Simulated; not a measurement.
# Li4Ca6Zr2, r2SCAN: a self-consistent calculation at fixed positions

Program: an electronic-structure code (development build), plane waves with its own PAW datasets. The cell is disordered. It was generated, and needn't be a real material.

## Input

Lengths are in Å, energies in eV and positions fractional. Keys for the starting density, mixing and convergence are left out.

```yaml
crystal:
  lattice:
    - [5.248396, -1.163365, 0.691529]
    - [-0.400383, 6.906427, -0.26095]
    - [-1.073307, -0.50012, 6.391908]
  atoms:
    - { symbol: Li, position: [0.554968, 0.27172, 0.019514] }
    - { symbol: Li, position: [0.467867, 0.172262, 0.52229] }
    - { symbol: Ca, position: [0.168799, 0.57953, 0.143955] }
    - { symbol: Ca, position: [0.754954, 0.030272, 0.783568] }
    - { symbol: Zr, position: [0.581545, 0.947585, 0.210924] }
    - { symbol: Zr, position: [0.952367, 0.314025, 0.447832] }
    - { symbol: Ca, position: [0.813459, 0.546387, 0.797434] }
    - { symbol: Ca, position: [0.665435, 0.575512, 0.312596] }
    - { symbol: Ca, position: [0.358623, 0.646908, 0.662131] }
    - { symbol: Ca, position: [0.117474, 0.055288, 0.138025] }
    - { symbol: Li, position: [0.19721, 0.312408, 0.835337] }
    - { symbol: Li, position: [0.211331, 0.973841, 0.751194] }
kpoints:
  mp_grid: { grid: [4, 3, 3], shift: [0.0, 0.5, 0.5] }
magnetization:
  spin_polarized: false
scf:
  occupations: { method: fermi_dirac }
  lower_state_search: "off"
hamiltonian:
  pseudopotentials: { kind: paw }
  xc: r2scan
basis:
  ecutwfc: 500
```

## Result

- Free energy: -20126.8244 eV per cell, -1677.2354 eV per atom (its zero depends on the PAW datasets)
- Energy extrapolated to zero smearing: -20126.6553 eV per cell
- Valence electrons: 96
- k-points at the start of the run: 19
- Spin: not polarised

Electrons near each atom are the smooth valence density's integral over a sphere (radii in Å: Li 1.40, Ca 1.40, Zr 1.40). The spheres may overlap, only waves up to 11 Å⁻¹ are summed, and the values aren't ionic charges.

| Atom | Electrons |
|---|---|
| Li 1 | 3.08 |
| Li 2 | 3.07 |
| Ca 3 | 8.79 |
| Ca 4 | 8.73 |
| Zr 5 | 10.24 |
| Zr 6 | 10.30 |
| Ca 7 | 8.74 |
| Ca 8 | 8.77 |
| Ca 9 | 8.75 |
| Ca 10 | 8.81 |
| Li 11 | 3.15 |
| Li 12 | 2.92 |

Long-wave Fourier components of the smooth valence density, as its integral over the cell times exp(-iG·r), in electrons:

| h k l | d, Å | Re | Im |
|---|---|---|---|
| 0 1 0 | 6.613 | -3.96 | -0.30 |
| 0 0 1 | 6.458 | 1.55 | -5.54 |
| 1 0 0 | 5.205 | 1.46 | 6.53 |
| 0 1 -1 | 4.907 | 8.55 | 6.43 |
| 1 -1 0 | 4.789 | -7.72 | 12.4 |
| 0 1 1 | 4.378 | 7.90 | 0.59 |
| 1 0 -1 | 4.152 | 3.92 | -5.34 |
| 1 0 1 | 3.959 | -0.98 | -2.95 |
| 1 -1 1 | 3.917 | 3.47 | -6.18 |
| 1 -1 -1 | 3.780 | 2.96 | -4.69 |
| 1 1 0 | 3.628 | -2.37 | -8.69 |
| 0 2 0 | 3.307 | 18.3 | -15.4 |
| 1 1 -1 | 3.302 | 3.01 | 3.71 |
| 0 0 2 | 3.229 | -18.9 | -5.27 |

This state isn't known to be the ground state.
